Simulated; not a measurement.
# F5Bi, a composed functional: a self-consistent calculation at fixed positions

Program: an electronic-structure code (development build), plane waves with its own PAW datasets. The cell is a known structure type with other elements put in, at an estimated volume, with no exact symmetry. It was generated, and needn't be a real material.

## Input

Lengths are in Å, energies in eV and positions fractional. Keys for the starting density, mixing and convergence are left out.

```yaml
crystal:
  lattice:
    - [0.01013735, -0.01497303, 4.13667985]
    - [3.23792689, -3.15841266, 2.08787861]
    - [3.28828883, 3.21891195, -2.07210293]
  atoms:
    - { symbol: F, position: [0.1154, 0.150183, 0.383179] }
    - { symbol: F, position: [0.281014, 0.617055, 0.176284] }
    - { symbol: F, position: [0.884416, 0.823094, 0.618661] }
    - { symbol: F, position: [0.751407, 0.334368, 0.822108] }
    - { symbol: Bi, position: [0.018484, 0.966783, 0.990446] }
    - { symbol: F, position: [0.484533, 0.016604, 0.014514] }
kpoints:
  mp_grid: { grid: [5, 4, 4], shift: [0.5, 0.0, 0.5] }
magnetization:
  spin_polarized: false
scf:
  occupations: { method: cold, width: 0.0325 }
  lower_state_search: "off"
hamiltonian:
  pseudopotentials: { kind: paw }
  xc: { exchange: { slater: 0.14, b88: 0.86 }, correlation: vwn5 }
basis:
  ecutwfc: 420
```

## Result

- Free energy: -16549.7014 eV per cell, -2758.2836 eV per atom (its zero depends on the PAW datasets)
- Energy extrapolated to zero smearing: -16549.7014 eV per cell
- Valence electrons: 50
- k-points at the start of the run: 40
- Spin: not polarised

Electrons near each atom are the smooth valence density's integral over a sphere (radii in Å: F 0.96, Bi 1.40). The spheres may overlap, only waves up to 11 Å⁻¹ are summed, and the values aren't ionic charges.

| Atom | Electrons |
|---|---|
| F 1 | 6.70 |
| F 2 | 6.83 |
| F 3 | 6.78 |
| F 4 | 6.81 |
| Bi 5 | 14.12 |
| F 6 | 6.80 |

Long-wave Fourier components of the smooth valence density, as the integral over the cell of the density times exp(-iG·r), in electrons:

| h k l | d, Å | Re | Im |
|---|---|---|---|
| 0 0 1 | 4.598 | 13.0 | 0.11 |
| 0 1 0 | 4.513 | 15.2 | 0.77 |
| 1 1 0 | 3.502 | 10.6 | 1.15 |
| 1 0 -1 | 3.486 | 11.6 | -3.69 |
| 1 1 -1 | 3.480 | 10.8 | 0.58 |
| 1 0 0 | 3.456 | 10.6 | -1.48 |
| 0 1 1 | 3.263 | 7.37 | 0.98 |
| 0 1 -1 | 3.181 | 5.03 | -0.27 |
| 1 1 1 | 2.390 | 4.27 | 1.41 |
| 1 0 -2 | 2.387 | 3.51 | -3.67 |
| 1 2 0 | 2.373 | -16.4 | -1.01 |
| 1 1 -2 | 2.369 | -16.9 | -2.24 |
| 1 0 1 | 2.359 | -16.8 | 0.53 |
| 1 -1 -1 | 2.356 | -15.9 | -0.65 |

This state isn't known to be the ground state.
